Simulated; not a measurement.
# Rb2MoNaF6, PBE: a self-consistent calculation at fixed positions

Program: an electronic-structure code (development build), plane waves with its own PAW datasets. The cell is strained, with displaced atoms. It was generated, and needn't be a real material.

## Input

Lengths are in Å, energies in eV and positions fractional. Keys for the starting density, mixing and convergence are left out.

```yaml
crystal:
  lattice:
    - [-0.062623, 4.418071, 4.404576]
    - [4.372964, -0.030019, 4.371972]
    - [4.353915, 4.366418, -0.01097]
  atoms:
    - { symbol: Rb, position: [0.260091, 0.248139, 0.240223] }
    - { symbol: Rb, position: [0.747972, 0.744045, 0.749925] }
    - { symbol: Mo, position: [0.998816, 0.005713, 0.998816] }
    - { symbol: Na, position: [0.504705, 0.510042, 0.493268] }
    - { symbol: F, position: [0.773862, 0.229507, 0.247332] }
    - { symbol: F, position: [0.228984, 0.776153, 0.224392] }
    - { symbol: F, position: [0.215444, 0.764114, 0.773099] }
    - { symbol: F, position: [0.760859, 0.23981, 0.763627] }
    - { symbol: F, position: [0.224498, 0.233401, 0.78226] }
    - { symbol: F, position: [0.770124, 0.758128, 0.25743] }
kpoints:
  mp_grid: { grid: [4, 4, 4], shift: [0.5, 0.0, 0.5] }
magnetization:
  spin_polarized: false
scf:
  occupations: { method: fermi_dirac }
  lower_state_search: "off"
hamiltonian:
  pseudopotentials: { kind: paw }
  xc: pbe
basis:
  ecutwfc: 420
```

## Result

- Free energy: -17835.6953 eV per cell, -1783.5695 eV per atom (its zero depends on the PAW datasets)
- Energy extrapolated to zero smearing: -17835.4911 eV per cell
- Valence electrons: 83
- k-points at the start of the run: 32
- Spin: not polarised

Electrons near each atom are the smooth valence density's integral over a sphere (radii in Å: Rb 1.40, Mo 1.40, Na 1.40, F 0.96). The spheres may overlap, only waves up to 11 Å⁻¹ are summed, and the values aren't ionic charges.

| Atom | Electrons |
|---|---|
| Rb 1 | 7.45 |
| Rb 2 | 7.45 |
| Mo 3 | 12.86 |
| Na 4 | 8.34 |
| F 5 | 6.71 |
| F 6 | 6.72 |
| F 7 | 6.71 |
| F 8 | 6.70 |
| F 9 | 6.72 |
| F 10 | 6.71 |

Long-wave Fourier components of the smooth valence density, as its integral over the cell times exp(-iG·r), in electrons:

| h k l | d, Å | Re | Im |
|---|---|---|---|
| 1 0 0 | 5.136 | 8.22 | 0.53 |
| 0 1 0 | 5.085 | 6.87 | 0.07 |
| 0 0 1 | 5.056 | 7.15 | -0.38 |
| 1 1 1 | 5.039 | 6.70 | 0.08 |
| 1 0 1 | 4.407 | 18.6 | -2.45 |
| 0 1 1 | 4.394 | 18.6 | -1.97 |
| 1 1 0 | 4.394 | 18.7 | -1.07 |
| 1 -1 0 | 3.141 | 13.0 | -1.03 |
| 1 0 -1 | 3.122 | 13.0 | -3.67 |
| 2 1 1 | 3.119 | 12.7 | -0.22 |
| 0 1 -1 | 3.104 | 12.7 | -0.89 |
| 1 2 1 | 3.092 | 12.4 | -0.60 |
| 1 1 2 | 3.083 | 12.2 | -1.71 |
| 2 0 1 | 2.675 | 2.54 | -0.25 |

This state isn't known to be the ground state.
